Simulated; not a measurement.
# LaSb, a composed functional: a self-consistent calculation at fixed positions

Program: an electronic-structure code (development build), plane waves with its own PAW datasets. The cell is a known structure type with other elements put in, at an estimated volume. It was generated, and needn't be a real material.

## Input

Lengths are in Å, energies in eV and positions fractional. Keys for the starting density, mixing and convergence are left out.

```yaml
crystal:
  lattice:
    - [0.0, 3.208673, 3.208673]
    - [3.208673, 0.0, 3.208673]
    - [3.208673, 3.208673, 0.0]
  atoms:
    - { symbol: La, position: [0.0, 0.0, 0.0] }
    - { symbol: Sb, position: [0.5, 0.5, 0.5] }
kpoints:
  mp_grid: { grid: [5, 5, 5], shift: [0.0, 0.0, 0.0] }
magnetization:
  spin_polarized: false
scf:
  occupations: { method: fermi_dirac }
  lower_state_search: "off"
hamiltonian:
  pseudopotentials: { kind: paw }
  xc:
    exchange: { pbe: { weight: 1.0, kappa: 0.895, mu: 0.2297 } }
    correlation: pbe
basis:
  ecutwfc: 420
```

## Result

- Free energy: -12760.0034 eV per cell, -6380.0017 eV per atom (its zero depends on the PAW datasets)
- Energy extrapolated to zero smearing: -12759.9944 eV per cell
- Valence electrons: 26
- k-points at the start of the run: 10
- Spin: not polarised

Electrons near each atom are the smooth valence density's integral over a sphere (radii in Å: La 1.40, Sb 1.40). The spheres may overlap, only waves up to 11 Å⁻¹ are summed, and the values aren't ionic charges.

| Atom | Electrons |
|---|---|
| La 1 | 8.20 |
| Sb 2 | 13.30 |

Long-wave Fourier components of the smooth valence density, as its integral over the cell times exp(-iG·r), in electrons:

| h k l | d, Å | Re | Im |
|---|---|---|---|
| 0 0 1 | 3.705 | -5.06 | 0.00 |
| 0 1 0 | 3.705 | -5.06 | 0.00 |
| 1 0 0 | 3.705 | -5.06 | 0.00 |
| 1 1 1 | 3.705 | -5.06 | 0.00 |
| 0 1 1 | 3.209 | 13.8 | 0.00 |
| 1 0 1 | 3.209 | 13.8 | 0.00 |
| 1 1 0 | 3.209 | 13.8 | 0.00 |
| 1 1 2 | 2.269 | 8.90 | 0.00 |
| 1 -1 0 | 2.269 | 8.90 | 0.00 |
| 0 1 -1 | 2.269 | 8.90 | 0.00 |
| 1 0 -1 | 2.269 | 8.90 | 0.00 |
| 1 2 1 | 2.269 | 8.90 | 0.00 |
| 2 1 1 | 2.269 | 8.90 | 0.00 |
| 1 -1 1 | 1.935 | -4.27 | 0.00 |

This state isn't known to be the ground state.
